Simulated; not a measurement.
# Si4TbRh4, PBE: a self-consistent calculation at fixed positions

Program: an electronic-structure code (development build), plane waves with its own PAW datasets. The cell is a crystal's, with a point defect. It was generated, and needn't be a real material.

## Input

Lengths are in Å, energies in eV and positions fractional. Keys for the starting density, mixing and convergence are left out.

```yaml
crystal:
  lattice:
    - [-1.974043, 2.186142, 4.993937]
    - [3.999574, -0.003196, 0.022131]
    - [-0.006391, 8.250274, 0.197463]
  atoms:
    - { symbol: Si, position: [0.74292, 0.36671, 0.321414] }
    - { symbol: Si, position: [0.753008, 0.376146, 0.813581] }
    - { symbol: Si, position: [0.251761, 0.638109, 0.178012] }
    - { symbol: Si, position: [0.262459, 0.641631, 0.694462] }
    - { symbol: Tb, position: [0.004912, 0.998374, 0.999443] }
    - { symbol: Rh, position: [0.474393, 0.235866, 0.618282] }
    - { symbol: Rh, position: [0.504434, 0.256562, 0.121375] }
    - { symbol: Rh, position: [0.498335, 0.751084, 0.883899] }
    - { symbol: Rh, position: [0.494914, 0.762334, 0.366411] }
kpoints:
  mp_grid: { grid: [4, 5, 3], shift: [0.0, 0.5, 0.0] }
magnetization:
  spin_polarized: false
scf:
  occupations: { method: fermi_dirac }
  lower_state_search: "off"
hamiltonian:
  pseudopotentials: { kind: paw }
  xc: pbe
basis:
  ecutwfc: 420
```

## Result

- Free energy: -38099.8604 eV per cell, -4233.3178 eV per atom (its zero depends on the PAW datasets)
- Energy extrapolated to zero smearing: -38099.4021 eV per cell
- Valence electrons: 103
- k-points at the start of the run: 31
- Spin: not polarised

Electrons near each atom are the smooth valence density's integral over a sphere (radii in Å: Si 1.40, Tb 1.40, Rh 1.40). The spheres may overlap, only waves up to 11 Å⁻¹ are summed, and the values aren't ionic charges.

| Atom | Electrons |
|---|---|
| Si 1 | 3.86 |
| Si 2 | 3.71 |
| Si 3 | 3.96 |
| Si 4 | 3.96 |
| Tb 5 | 16.89 |
| Rh 6 | 16.60 |
| Rh 7 | 16.60 |
| Rh 8 | 16.66 |
| Rh 9 | 16.49 |

Long-wave Fourier components of the smooth valence density, as its integral over the cell times exp(-iG·r), in electrons:

| h k l | d, Å | Re | Im |
|---|---|---|---|
| 0 0 1 | 7.482 | 18.3 | -1.19 |
| 1 0 1 | 5.279 | 16.4 | 2.84 |
| 1 0 0 | 4.951 | -41.5 | -2.97 |
| 1 0 2 | 3.872 | 5.68 | -0.32 |
| 0 0 2 | 3.741 | 10.6 | 0.11 |
| 0 1 0 | 3.723 | 10.6 | 0.34 |
| 1 -1 0 | 3.694 | 7.99 | -0.69 |
| 0 1 1 | 3.557 | 11.7 | 1.83 |
| 1 -1 1 | 3.550 | 13.7 | 2.08 |
| 1 0 -1 | 3.504 | 10.6 | -0.09 |
| 0 1 -1 | 3.147 | 9.69 | 0.94 |
| 1 -1 -1 | 3.117 | 11.4 | -0.60 |
| 1 -1 2 | 2.873 | -25.8 | -3.89 |
| 0 1 2 | 2.867 | -26.0 | -0.97 |

This state isn't known to be the ground state.
